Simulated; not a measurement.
# Ba2Zn2S2O2, a composed functional: a self-consistent calculation at fixed positions

Program: an electronic-structure code (development build), plane waves with its own PAW datasets. The cell is strained, with displaced atoms. It was generated, and needn't be a real material.

## Input

Lengths are in Å, energies in eV and positions fractional. Keys for the starting density, mixing and convergence are left out.

```yaml
crystal:
  lattice:
    - [3.894563, 0.036269, -0.047265]
    - [1.888446, -6.260531, 0.116788]
    - [0.072981, 0.133657, -6.00154]
  atoms:
    - { symbol: Ba, position: [0.407533, 0.215538, 0.762271] }
    - { symbol: Ba, position: [0.60191, 0.787532, 0.261545] }
    - { symbol: Zn, position: [0.105173, 0.813984, 0.754322] }
    - { symbol: Zn, position: [0.881781, 0.206245, 0.247214] }
    - { symbol: S, position: [0.690779, 0.603002, 0.750174] }
    - { symbol: S, position: [0.310074, 0.394697, 0.253757] }
    - { symbol: O, position: [0.003232, 0.986672, 0.006668] }
    - { symbol: O, position: [0.982273, 0.995899, 0.507301] }
kpoints:
  mp_grid: { grid: [5, 3, 3], shift: [0.5, 0.0, 0.0] }
magnetization:
  spin_polarized: false
scf:
  occupations: { method: cold, width: 0.0174 }
  lower_state_search: "off"
hamiltonian:
  pseudopotentials: { kind: paw }
  xc:
    exchange: { pbe: { weight: 1.0, kappa: 0.668, mu: 0.1311 } }
    correlation: pbesol
basis:
  ecutwfc: 420
```

## Result

- Free energy: -21209.8165 eV per cell, -2651.2271 eV per atom (its zero depends on the PAW datasets)
- Energy extrapolated to zero smearing: -21209.8165 eV per cell
- Valence electrons: 68
- k-points at the start of the run: 23
- Spin: not polarised

Electrons near each atom are the smooth valence density's integral over a sphere (radii in Å: Ba 1.40, Zn 1.40, S 1.32, O 0.95). The spheres may overlap, only waves up to 11 Å⁻¹ are summed, and the values aren't ionic charges.

| Atom | Electrons |
|---|---|
| Ba 1 | 7.42 |
| Ba 2 | 7.41 |
| Zn 3 | 12.07 |
| Zn 4 | 11.73 |
| S 5 | 5.41 |
| S 6 | 5.44 |
| O 7 | 5.69 |
| O 8 | 5.65 |

Long-wave Fourier components of the smooth valence density, as the integral over the cell of the density times exp(-iG·r), in electrons:

| h k l | d, Å | Re | Im |
|---|---|---|---|
| 0 1 0 | 6.273 | 13.9 | 0.11 |
| 0 0 1 | 5.996 | 0.39 | 0.04 |
| 0 1 -1 | 4.434 | 12.7 | -1.43 |
| 0 1 1 | 4.242 | -12.3 | 0.66 |
| 1 0 0 | 3.737 | 13.7 | 1.29 |
| 1 1 0 | 3.700 | 17.0 | 0.92 |
| 1 0 1 | 3.224 | 10.4 | -0.57 |
| 1 1 1 | 3.162 | -7.76 | 0.44 |
| 0 2 0 | 3.137 | -9.27 | 2.87 |
| 1 1 -1 | 3.135 | 8.50 | -0.44 |
| 1 0 -1 | 3.122 | -9.61 | -1.28 |
| 0 0 2 | 2.998 | -19.7 | 0.49 |
| 1 -1 0 | 2.875 | 9.62 | -0.79 |
| 0 2 -1 | 2.831 | 2.33 | -1.03 |

This state isn't known to be the ground state.
